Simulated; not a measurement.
# Cs2Pd2Cl6, BLYP: a self-consistent calculation at fixed positions

Program: an electronic-structure code (development build), plane waves with its own PAW datasets. The cell is a known structure type with other elements put in, then strained and with its atoms displaced. It was generated, and needn't be a real material.

## Input

Lengths are in Å, energies in eV and positions fractional. Keys for the starting density, mixing and convergence are left out.

```yaml
crystal:
  lattice:
    - [3.692406, 6.583381, 0.059553]
    - [-3.40532, 6.417632, 0.078184]
    - [-0.015981, 0.068212, 6.447134]
  atoms:
    - { symbol: Cs, position: [0.339994, 0.319861, 0.782212] }
    - { symbol: Cs, position: [0.622923, 0.69307, 0.274201] }
    - { symbol: Pd, position: [0.961188, 0.028705, 0.962786] }
    - { symbol: Pd, position: [0.014943, 0.009318, 0.482081] }
    - { symbol: Cl, position: [0.172083, 0.650657, 0.24957] }
    - { symbol: Cl, position: [0.324173, 0.803707, 0.739356] }
    - { symbol: Cl, position: [0.13145, 0.181944, 0.251997] }
    - { symbol: Cl, position: [0.861156, 0.349303, 0.73608] }
    - { symbol: Cl, position: [0.683438, 0.151519, 0.266408] }
    - { symbol: Cl, position: [0.828487, 0.825895, 0.766161] }
kpoints:
  mp_grid: { grid: [3, 3, 3], shift: [0.5, 0.0, 0.0] }
magnetization:
  spin_polarized: false
scf:
  occupations: { method: fermi_dirac }
  lower_state_search: "off"
hamiltonian:
  pseudopotentials: { kind: paw }
  xc: blyp
basis:
  ecutwfc: 420
```

## Result

- Free energy: -31871.4489 eV per cell, -3187.1449 eV per atom (its zero depends on the PAW datasets)
- Energy extrapolated to zero smearing: -31871.2623 eV per cell
- Valence electrons: 96
- k-points at the start of the run: 14
- Spin: not polarised

Electrons near each atom are the smooth valence density's integral over a sphere (radii in Å: Cs 1.40, Pd 1.40, Cl 1.28). The spheres may overlap, only waves up to 11 Å⁻¹ are summed, and the values aren't ionic charges.

| Atom | Electrons |
|---|---|
| Cs 1 | 6.68 |
| Cs 2 | 6.67 |
| Pd 3 | 16.91 |
| Pd 4 | 16.97 |
| Cl 5 | 6.12 |
| Cl 6 | 6.15 |
| Cl 7 | 6.19 |
| Cl 8 | 6.16 |
| Cl 9 | 6.15 |
| Cl 10 | 6.14 |

Long-wave Fourier components of the smooth valence density, as its integral over the cell times exp(-iG·r), in electrons:

| h k l | d, Å | Re | Im |
|---|---|---|---|
| 1 1 0 | 6.494 | 31.4 | -2.02 |
| 0 0 1 | 6.446 | -1.00 | 1.81 |
| 1 0 0 | 6.347 | 31.7 | 1.66 |
| 0 1 0 | 6.109 | 30.1 | -2.86 |
| 1 1 1 | 4.625 | -2.19 | 5.62 |
| 1 0 1 | 4.535 | -0.86 | 5.49 |
| 1 1 -1 | 4.527 | -0.46 | 5.38 |
| 1 0 -1 | 4.511 | 0.22 | 1.11 |
| 0 1 1 | 4.468 | -0.51 | -2.04 |
| 0 1 -1 | 4.401 | -0.63 | -2.68 |
| 2 1 0 | 3.772 | 24.9 | -2.28 |
| 1 2 0 | 3.623 | 25.0 | -1.63 |
| 1 -1 0 | 3.546 | 23.5 | 9.68 |
| 2 1 1 | 3.278 | 2.39 | 7.70 |

This state isn't known to be the ground state.
